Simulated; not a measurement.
# ReNd, a composed functional: a self-consistent calculation at fixed positions

Program: an electronic-structure code (development build), plane waves with its own PAW datasets. The cell is a known structure type with other elements put in, at an estimated volume. It was generated, and needn't be a real material.

## Input

Lengths are in Å, energies in eV and positions fractional. Keys for the starting density, mixing and convergence are left out.

```yaml
crystal:
  lattice:
    - [0.0, 2.65772102, 2.65772102]
    - [2.65772102, 0.0, 2.65772102]
    - [2.65772102, 2.65772102, 0.0]
  atoms:
    - { symbol: Re, position: [0.0, 0.0, 0.0], spin: 2.0 }
    - { symbol: Nd, position: [0.5, 0.5, 0.5], spin: -3.0 }
kpoints:
  mp_grid: { grid: [4, 4, 4], shift: [0, 0, 0] }
magnetization:
  spin_polarized: true
scf:
  occupations: { method: fermi_dirac }
hamiltonian:
  pseudopotentials: { kind: paw }
  xc: { preset: r2scan0, exx: 0.157 }
basis:
  ecutwfc: 500
```

## Result

The hybrid ran on the mesh above. Its free energy and density were then corrected to a 6×6×6 mesh, by adding the change that an r2SCAN run showed between the two meshes.

- Free energy: -18218.4557 eV per cell, -9109.2278 eV per atom (its zero depends on the PAW datasets)
- Valence electrons: 29
- Spin: collinear
- Total spin moment of the cell: about -2.1 μB

Electrons near each atom are the smooth valence density's integral over a sphere (radii in Å: Re 1.40, Nd 1.40). The spheres may overlap, only waves up to 11 Å⁻¹ are summed, and the values aren't ionic charges. The spin moments are the program's own, from other spheres that don't overlap.

| Atom | Electrons | Spin moment, μB |
|---|---|---|
| Re 1 | 14.10 | 0.73 |
| Nd 2 | 12.25 | -2.96 |

Long-wave Fourier components of the smooth valence density, as its integral over the cell times exp(-iG·r), in electrons:

| h k l | d, Å | Re | Im |
|---|---|---|---|
| 0 0 1 | 3.069 | 1.78 | 0.00 |
| 0 1 0 | 3.069 | 1.78 | 0.00 |
| 1 0 0 | 3.069 | 1.78 | 0.00 |
| 1 1 1 | 3.069 | 1.78 | 0.00 |
| 0 1 1 | 2.658 | 12.7 | 0.00 |
| 1 0 1 | 2.658 | 12.7 | 0.00 |
| 1 1 0 | 2.658 | 12.7 | 0.00 |
| 0 1 -1 | 1.879 | 6.57 | 0.00 |
| 1 0 -1 | 1.879 | 6.57 | 0.00 |
| 1 1 2 | 1.879 | 6.57 | 0.00 |
| 1 2 1 | 1.879 | 6.56 | 0.00 |
| 1 -1 0 | 1.879 | 6.56 | 0.00 |
| 2 1 1 | 1.879 | 6.56 | 0.00 |
| 0 1 2 | 1.603 | 1.31 | 0.00 |

This state isn't known to be the ground state. A hybrid can settle in a wrong state on a partly filled d or f shell, so these values are doubtful.
